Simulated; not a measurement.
# SbS4Cu3, revPBE with spin-orbit coupling: a self-consistent calculation at fixed positions

Program: an electronic-structure code (development build), plane waves with its own PAW datasets. The cell is strained, with displaced atoms. It was generated, and needn't be a real material.

## Input

Lengths are in Å, energies in eV and positions fractional. Keys for the starting density, mixing and convergence are left out.

```yaml
crystal:
  lattice:
    - [-0.014627, 5.525947, -0.009167]
    - [5.405894, -0.014627, 0.067235]
    - [2.628398, 2.764827, -5.333894]
  atoms:
    - { symbol: Sb, position: [0.016435, 0.000835, 0.991366] }
    - { symbol: S, position: [0.374894, 0.368023, 0.750139] }
    - { symbol: S, position: [0.60793, 0.104922, 0.266767] }
    - { symbol: S, position: [0.886963, 0.880495, 0.756588] }
    - { symbol: S, position: [0.139351, 0.612339, 0.240862] }
    - { symbol: Cu, position: [0.757334, 0.25571, 0.51429], spin: 1, spin_axis: [0.40081, 0.42162, -0.81338] }
    - { symbol: Cu, position: [0.2403, 0.752745, 0.506598], spin: 1, spin_axis: [0.40081, 0.42162, -0.81338] }
    - { symbol: Cu, position: [0.507483, 0.518211, 0.987303], spin: 1, spin_axis: [0.40081, 0.42162, -0.81338] }
kpoints:
  mp_grid: { grid: [4, 4, 4], shift: [0.0, 0.5, 0.0] }
magnetization:
  noncollinear: true
  spin_orbit: true
scf:
  occupations: { method: cold, width: 0.0405 }
hamiltonian:
  pseudopotentials: { kind: paw_fr }
  xc: revpbe
basis:
  ecutwfc: 420
```

## Result

- Free energy: -30000.1218 eV per cell, -3750.0152 eV per atom (its zero depends on the PAW datasets)
- Energy extrapolated to zero smearing: -30000.1218 eV per cell
- Valence electrons: 96
- k-points at the start of the run: 64
- Spin: spinor wavefunctions, with every site's spin moment under 0.01 μB

Electrons near each atom are the smooth valence density's integral over a sphere (radii in Å: Sb 1.40, S 1.32, Cu 1.40). The spheres may overlap, only waves up to 11 Å⁻¹ are summed, and the values aren't ionic charges.

| Atom | Electrons |
|---|---|
| Sb 1 | 13.38 |
| S 2 | 5.51 |
| S 3 | 5.38 |
| S 4 | 5.58 |
| S 5 | 5.47 |
| Cu 6 | 18.60 |
| Cu 7 | 18.66 |
| Cu 8 | 18.62 |

Long-wave Fourier components of the smooth valence density, as its integral over the cell times exp(-iG·r), in electrons:

| h k l | d, Å | Re | Im |
|---|---|---|---|
| 0 0 1 | 5.362 | -5.10 | 4.28 |
| 1 0 1 | 4.919 | -7.57 | -0.52 |
| 1 0 0 | 4.905 | -3.86 | -1.26 |
| 0 1 0 | 4.875 | -5.06 | 1.79 |
| 0 1 1 | 4.779 | -4.16 | 1.73 |
| 1 -1 0 | 3.874 | -5.66 | -0.64 |
| 1 1 1 | 3.854 | -5.48 | 1.87 |
| 1 -1 1 | 3.171 | 54.7 | 12.3 |
| 1 1 0 | 3.152 | 53.0 | 7.35 |
| 1 -1 -1 | 3.111 | 52.7 | -9.64 |
| 1 1 2 | 3.106 | 52.8 | -15.5 |
| 0 1 -1 | 3.016 | -6.57 | 2.53 |
| 1 0 2 | 3.006 | -3.37 | -1.86 |
| 1 0 -1 | 2.997 | -6.13 | -0.34 |

This state isn't known to be the ground state.
